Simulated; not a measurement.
# Tm2Mg2, r2SCAN: a self-consistent calculation at fixed positions

Program: an electronic-structure code (development build), plane waves with its own PAW datasets. The cell matches entry 1522292 of the Crystallography Open Database, at 1.025 times its volume per atom.

## Input

Lengths are in Å, energies in eV and positions fractional. Keys for the starting density, mixing and convergence are left out.

```yaml
crystal:
  lattice:
    - [3.73799566, 3.73799566, 0.0]
    - [0.0, 3.73799566, 3.73799566]
    - [3.73799566, 0.0, 3.73799566]
  atoms:
    - { symbol: Tm, position: [0.25, 0.25, 0.25] }
    - { symbol: Tm, position: [0.75, 0.75, 0.75] }
    - { symbol: Mg, position: [0.0, 0.0, 0.0] }
    - { symbol: Mg, position: [0.5, 0.5, 0.5] }
kpoints:
  mp_grid: { grid: [4, 4, 4], shift: [0.0, 0.0, 0.0] }
magnetization:
  spin_polarized: true
scf:
  occupations: { method: fermi_dirac }
hamiltonian:
  pseudopotentials: { kind: paw }
  xc: r2scan
basis:
  ecutwfc: 500
```

## Result

- Free energy: -29698.9336 eV per cell, -7424.7334 eV per atom (its zero depends on the PAW datasets)
- Energy extrapolated to zero smearing: -29698.8116 eV per cell
- Valence electrons: 66
- k-points at the start of the run: 36 (the crystal's symmetry wasn't imposed)
- Spin: collinear
- Total spin moment of the cell: about 3.4 μB

Electrons near each atom are the smooth valence density's integral over a sphere (radii in Å: Tm 1.40, Mg 1.40). The spheres may overlap, only waves up to 11 Å⁻¹ are summed, and the values aren't ionic charges. The spin moments are the program's own, from other spheres that don't overlap.

| Atom | Electrons | Spin moment, μB |
|---|---|---|
| Tm 1 | 20.77 | 1.59 |
| Tm 2 | 20.77 | 1.59 |
| Mg 3 | 9.02 | 0.02 |
| Mg 4 | 9.02 | 0.02 |

Long-wave Fourier components of the smooth valence density, as its integral over the cell times exp(-iG·r), in electrons:

| h k l | d, Å | Re | Im |
|---|---|---|---|
| 1 1 0 | 3.738 | -19.4 | 0.00 |
| 0 1 1 | 3.738 | -19.4 | 0.00 |
| 1 0 1 | 3.738 | -19.4 | 0.00 |
| 1 2 1 | 2.643 | 42.3 | 0.00 |
| 0 1 -1 | 2.643 | 42.3 | 0.00 |
| 1 0 -1 | 2.643 | 42.3 | 0.00 |
| 1 -1 0 | 2.643 | 42.3 | 0.00 |
| 2 1 1 | 2.643 | 42.3 | 0.00 |
| 1 1 2 | 2.643 | 42.3 | 0.00 |
| 0 2 0 | 2.158 | -13.1 | 0.00 |
| 2 0 0 | 2.158 | -13.1 | 0.00 |
| 2 2 2 | 2.158 | -13.1 | 0.00 |
| 0 0 2 | 2.158 | -13.1 | 0.00 |
| 2 2 0 | 1.869 | 32.8 | 0.00 |

This state isn't known to be the ground state. An open f shell has many self-consistent states, and a run often ends in a higher one.
